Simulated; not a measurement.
# ErCa7F16, PBE: a self-consistent calculation at fixed positions

Program: an electronic-structure code (development build), plane waves with its own PAW datasets. The cell is a crystal's, with a point defect. It was generated, and needn't be a real material.

## Input

Lengths are in Å, energies in eV and positions fractional. Keys for the starting density, mixing and convergence are left out.

```yaml
crystal:
  lattice:
    - [0.0, 5.50854785, 5.50854785]
    - [5.50854785, 0.0, 5.50854785]
    - [5.50854785, 5.50854785, 0.0]
  atoms:
    - { symbol: Er, position: [0.0, 0.0, 0.0], spin: 3.0 }
    - { symbol: Ca, position: [0.0, 0.0, 0.5] }
    - { symbol: Ca, position: [0.0, 0.5, 0.0] }
    - { symbol: Ca, position: [0.0, 0.5, 0.5] }
    - { symbol: Ca, position: [0.5, 0.0, 0.0] }
    - { symbol: Ca, position: [0.5, 0.0, 0.5] }
    - { symbol: Ca, position: [0.5, 0.5, 0.0] }
    - { symbol: Ca, position: [0.5, 0.5, 0.5] }
    - { symbol: F, position: [0.125, 0.125, 0.125] }
    - { symbol: F, position: [0.125, 0.125, 0.625] }
    - { symbol: F, position: [0.125, 0.625, 0.125] }
    - { symbol: F, position: [0.125, 0.625, 0.625] }
    - { symbol: F, position: [0.625, 0.125, 0.125] }
    - { symbol: F, position: [0.625, 0.125, 0.625] }
    - { symbol: F, position: [0.625, 0.625, 0.125] }
    - { symbol: F, position: [0.625, 0.625, 0.625] }
    - { symbol: F, position: [0.375, 0.375, 0.375] }
    - { symbol: F, position: [0.375, 0.375, 0.875] }
    - { symbol: F, position: [0.375, 0.875, 0.375] }
    - { symbol: F, position: [0.375, 0.875, 0.875] }
    - { symbol: F, position: [0.875, 0.375, 0.375] }
    - { symbol: F, position: [0.875, 0.375, 0.875] }
    - { symbol: F, position: [0.875, 0.875, 0.375] }
    - { symbol: F, position: [0.875, 0.875, 0.875] }
kpoints:
  mp_grid: { grid: [3, 3, 3], shift: [0.0, 0.0, 0.0] }
magnetization:
  spin_polarized: true
scf:
  occupations: { method: fermi_dirac, width: 0.0232 }
hamiltonian:
  pseudopotentials: { kind: paw }
  xc: pbe
basis:
  ecutwfc: 420
total_charge: 1
```

## Result

- Free energy: -37796.4465 eV per cell, -1574.8519 eV per atom (its zero depends on the PAW datasets)
- Energy extrapolated to zero smearing: -37796.4465 eV per cell
- Valence electrons: 203
- k-points at the start of the run: 14 (the crystal's symmetry wasn't imposed)
- Spin: collinear

Electrons near each atom are the smooth valence density's integral over a sphere (radii in Å: Er 1.40, Ca 1.40, F 0.96). The spheres may overlap, only waves up to 11 Å⁻¹ are summed, and the values aren't ionic charges. The spin moments are the program's own, from other spheres that don't overlap.

| Atom | Electrons | Spin moment, μB |
|---|---|---|
| Er 1 | 19.62 | 2.92 |
| Ca 2 | 8.46 | 0.00 |
| Ca 3 | 8.46 | 0.00 |
| Ca 4 | 8.46 | 0.00 |
| Ca 5 | 8.46 | 0.00 |
| Ca 6 | 8.46 | 0.00 |
| Ca 7 | 8.46 | 0.00 |
| Ca 8 | 8.46 | 0.00 |
| F 9 | 6.73 | 0.01 |
| F 10 | 6.73 | 0.01 |
| F 11 | 6.73 | 0.01 |
| F 12 | 6.73 | 0.00 |
| F 13 | 6.73 | 0.01 |
| F 14 | 6.73 | 0.00 |
| F 15 | 6.73 | 0.00 |
| F 16 | 6.73 | 0.00 |
| F 17 | 6.73 | 0.00 |
| F 18 | 6.73 | 0.00 |
| F 19 | 6.73 | 0.00 |
| F 20 | 6.73 | 0.01 |
| F 21 | 6.73 | 0.00 |
| F 22 | 6.73 | 0.01 |
| F 23 | 6.73 | 0.01 |
| F 24 | 6.73 | 0.01 |

Long-wave Fourier components of the smooth valence density, as its integral over the cell times exp(-iG·r), in electrons:

| h k l | d, Å | Re | Im |
|---|---|---|---|
| 0 0 1 | 6.361 | 10.8 | 0.00 |
| 0 1 0 | 6.361 | 10.8 | 0.00 |
| 1 0 0 | 6.361 | 10.8 | 0.00 |
| 1 1 1 | 6.361 | 10.8 | 0.00 |
| 0 1 1 | 5.508 | 10.7 | 0.00 |
| 1 0 1 | 5.508 | 10.7 | 0.00 |
| 1 1 0 | 5.508 | 10.7 | 0.00 |
| 0 1 -1 | 3.895 | 9.71 | 0.00 |
| 1 0 -1 | 3.895 | 9.71 | 0.00 |
| 1 1 2 | 3.895 | 9.71 | 0.00 |
| 1 2 1 | 3.895 | 9.71 | 0.00 |
| 1 -1 0 | 3.895 | 9.71 | 0.00 |
| 2 1 1 | 3.895 | 9.71 | 0.00 |
| 0 1 2 | 3.322 | 9.23 | 0.00 |

This state isn't known to be the ground state. An open f shell has many self-consistent states, and a run often ends in a higher one.
